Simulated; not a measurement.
# Bi2Pd4O8Li2, r2SCAN: a self-consistent calculation at fixed positions

Program: an electronic-structure code (development build), plane waves with its own PAW datasets. The cell is a slab in vacuum. It was generated, and needn't be a real material.

## Input

Lengths are in Å, energies in eV and positions fractional. Keys for the starting density, mixing and convergence are left out.

```yaml
crystal:
  lattice:
    - [4.375483, 0.0, 0.0]
    - [0.294871, 6.828766, 0.0]
    - [0.0, 0.0, 22.13420367]
  atoms:
    - { symbol: Bi, position: [0.515505, 0.376078, 0.61269998] }
    - { symbol: Bi, position: [0.496532, 0.814589, 0.46756851] }
    - { symbol: Pd, position: [0.044087, 0.077744, 0.53739761] }
    - { symbol: Pd, position: [0.025543, 0.591163, 0.53867481] }
    - { symbol: Pd, position: [0.973656, 0.529805, 0.38996282] }
    - { symbol: Pd, position: [0.971206, 0.012801, 0.38402104] }
    - { symbol: O, position: [0.219987, 0.335525, 0.53494228] }
    - { symbol: O, position: [0.265696, 0.658512, 0.61538771] }
    - { symbol: O, position: [0.237677, 0.269345, 0.39671017] }
    - { symbol: O, position: [0.222549, 0.109169, 0.61597896] }
    - { symbol: O, position: [0.73646, 0.865116, 0.542003] }
    - { symbol: O, position: [0.781773, 0.081954, 0.46542281] }
    - { symbol: O, position: [0.799691, 0.809902, 0.38869995] }
    - { symbol: O, position: [0.737724, 0.529958, 0.460676] }
    - { symbol: Li, position: [0.555735, 0.873915, 0.61274796] }
    - { symbol: Li, position: [0.557321, 0.338085, 0.45683007] }
kpoints:
  mp_grid: { grid: [4, 3, 1], shift: [0.0, 0.0, 0.0] }
magnetization:
  spin_polarized: false
scf:
  occupations: { method: cold, width: 0.0429 }
  lower_state_search: "off"
hamiltonian:
  pseudopotentials: { kind: paw }
  xc: r2scan
efield:
  axis: 3
  dipole_correction: true
  amplitude: -0.282
basis:
  ecutwfc: 500
```

## Result

- Free energy: -57711.1877 eV per cell, -3606.9492 eV per atom (its zero depends on the PAW datasets)
- Energy extrapolated to zero smearing: -57711.1877 eV per cell
- Valence electrons: 156
- k-points at the start of the run: 7
- Spin: not polarised

Electrons near each atom are the smooth valence density's integral over a sphere (radii in Å: Bi 1.40, Pd 1.40, O 0.95, Li 1.40). The spheres may overlap, only waves up to 11 Å⁻¹ are summed, and the values aren't ionic charges.

| Atom | Electrons |
|---|---|
| Bi 1 | 12.74 |
| Bi 2 | 13.02 |
| Pd 3 | 17.83 |
| Pd 4 | 17.51 |
| Pd 5 | 17.47 |
| Pd 6 | 18.20 |
| O 7 | 5.76 |
| O 8 | 5.60 |
| O 9 | 5.53 |
| O 10 | 5.64 |
| O 11 | 5.80 |
| O 12 | 5.70 |
| O 13 | 6.03 |
| O 14 | 5.80 |
| Li 15 | 3.55 |
| Li 16 | 4.62 |

Long-wave Fourier components of the smooth valence density, as its integral over the cell times exp(-iG·r), in electrons:

| h k l | d, Å | Re | Im |
|---|---|---|---|
| 0 0 1 | 22.134 | -134 | -6.40 |
| 0 0 2 | 11.067 | 78.9 | 8.13 |
| 0 0 3 | 7.378 | -17.5 | -2.97 |
| 0 1 0 | 6.829 | 0.29 | 3.60 |
| 0 1 1 | 6.525 | 4.88 | -9.51 |
| 0 1 -1 | 6.525 | -6.57 | 0.81 |
| 0 1 2 | 5.811 | -6.40 | 13.1 |
| 0 1 -2 | 5.811 | 10.9 | -1.07 |
| 0 0 4 | 5.534 | -24.2 | -7.61 |
| 0 1 3 | 5.012 | 3.78 | -12.0 |
| 0 1 -3 | 5.012 | -11.8 | -2.57 |
| 0 0 5 | 4.427 | 33.5 | 19.2 |
| 1 0 0 | 4.371 | 34.5 | 0.54 |
| 0 1 4 | 4.299 | 1.17 | 6.98 |

This state isn't known to be the ground state.
